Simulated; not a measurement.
# I2Fe2Li8H2, PBE: a self-consistent calculation at fixed positions

Program: an electronic-structure code (development build), plane waves with its own PAW datasets. The cell is a known structure type with other elements put in, at an estimated volume. It was generated, and needn't be a real material.

## Input

Lengths are in Å, energies in eV and positions fractional. Keys for the starting density, mixing and convergence are left out.

```yaml
crystal:
  lattice:
    - [4.938697, 0.0, 0.0]
    - [2.469348, -5.93442, 0.0]
    - [0.002218, 0.0, -6.685462]
  atoms:
    - { symbol: I, position: [0.77094, 0.38992, 0.6449] }
    - { symbol: I, position: [0.16086, 0.61008, 0.1449] }
    - { symbol: Fe, position: [0.4641, 0.0024, 0.8962], spin: 4.0 }
    - { symbol: Fe, position: [0.4665, 0.9976, 0.3962], spin: 4.0 }
    - { symbol: Li, position: [0.7014, 0.1132, 0.6455] }
    - { symbol: Li, position: [0.8146, 0.8868, 0.1455] }
    - { symbol: Li, position: [0.0416, 0.3128, 0.4301] }
    - { symbol: Li, position: [0.3544, 0.6872, 0.9301] }
    - { symbol: Li, position: [0.5753, 0.3174, 0.4285] }
    - { symbol: Li, position: [0.8927, 0.6826, 0.9285] }
    - { symbol: Li, position: [0.2081, 0.1758, 0.1468] }
    - { symbol: Li, position: [0.3839, 0.8242, 0.6468] }
    - { symbol: H, position: [0.035, 0.33, 0.14] }
    - { symbol: H, position: [0.365, 0.67, 0.64] }
kpoints:
  mp_grid: { grid: [4, 3, 3], shift: [0.0, 0.0, 0.0] }
magnetization:
  spin_polarized: true
scf:
  occupations: { method: fermi_dirac, width: 0.1383 }
hamiltonian:
  pseudopotentials: { kind: paw }
  xc: pbe
basis:
  ecutwfc: 420
```

## Result

- Free energy: -25632.1329 eV per cell, -1830.8666 eV per atom (its zero depends on the PAW datasets)
- Energy extrapolated to zero smearing: -25631.9011 eV per cell
- Valence electrons: 92
- k-points at the start of the run: 19
- Spin: collinear
- Total spin moment of the cell: about 4.6 μB

Electrons near each atom are the smooth valence density's integral over a sphere (radii in Å: I 1.40, Fe 1.40, Li 1.40, H 0.66). The spheres may overlap, only waves up to 11 Å⁻¹ are summed, and the values aren't ionic charges. The spin moments are the program's own, from other spheres that don't overlap.

| Atom | Electrons | Spin moment, μB |
|---|---|---|
| I 1 | 15.61 | 0.00 |
| I 2 | 15.61 | 0.00 |
| Fe 3 | 15.43 | 2.31 |
| Fe 4 | 15.43 | 2.31 |
| Li 5 | 4.13 | -0.01 |
| Li 6 | 4.13 | -0.01 |
| Li 7 | 4.23 | -0.01 |
| Li 8 | 4.23 | -0.01 |
| Li 9 | 4.19 | -0.02 |
| Li 10 | 4.19 | -0.02 |
| Li 11 | 4.10 | 0.00 |
| Li 12 | 4.10 | 0.00 |
| H 13 | 0.82 | 0.01 |
| H 14 | 0.81 | 0.01 |

Long-wave Fourier components of the smooth valence density, as its integral over the cell times exp(-iG·r), in electrons:

| h k l | d, Å | Re | Im |
|---|---|---|---|
| 0 1 0 | 5.934 | 8.03 | 0.00 |
| 1 0 0 | 4.560 | -17.9 | -4.21 |
| 1 1 0 | 4.560 | -17.9 | -4.20 |
| 0 1 1 | 4.438 | 7.53 | 16.1 |
| 0 1 -1 | 4.438 | -7.53 | 16.1 |
| 1 0 1 | 3.768 | -10.9 | -22.1 |
| 1 1 1 | 3.768 | 10.9 | 22.1 |
| 1 0 -1 | 3.766 | 23.3 | -6.73 |
| 1 1 -1 | 3.766 | -23.3 | 6.73 |
| 0 0 2 | 3.343 | 3.67 | -1.53 |
| 1 2 0 | 3.088 | -41.7 | -5.32 |
| 1 -1 0 | 3.088 | -41.7 | -5.32 |
| 0 2 0 | 2.967 | 18.5 | 0.00 |
| 0 1 2 | 2.913 | 6.78 | 30.7 |

This state isn't known to be the ground state.
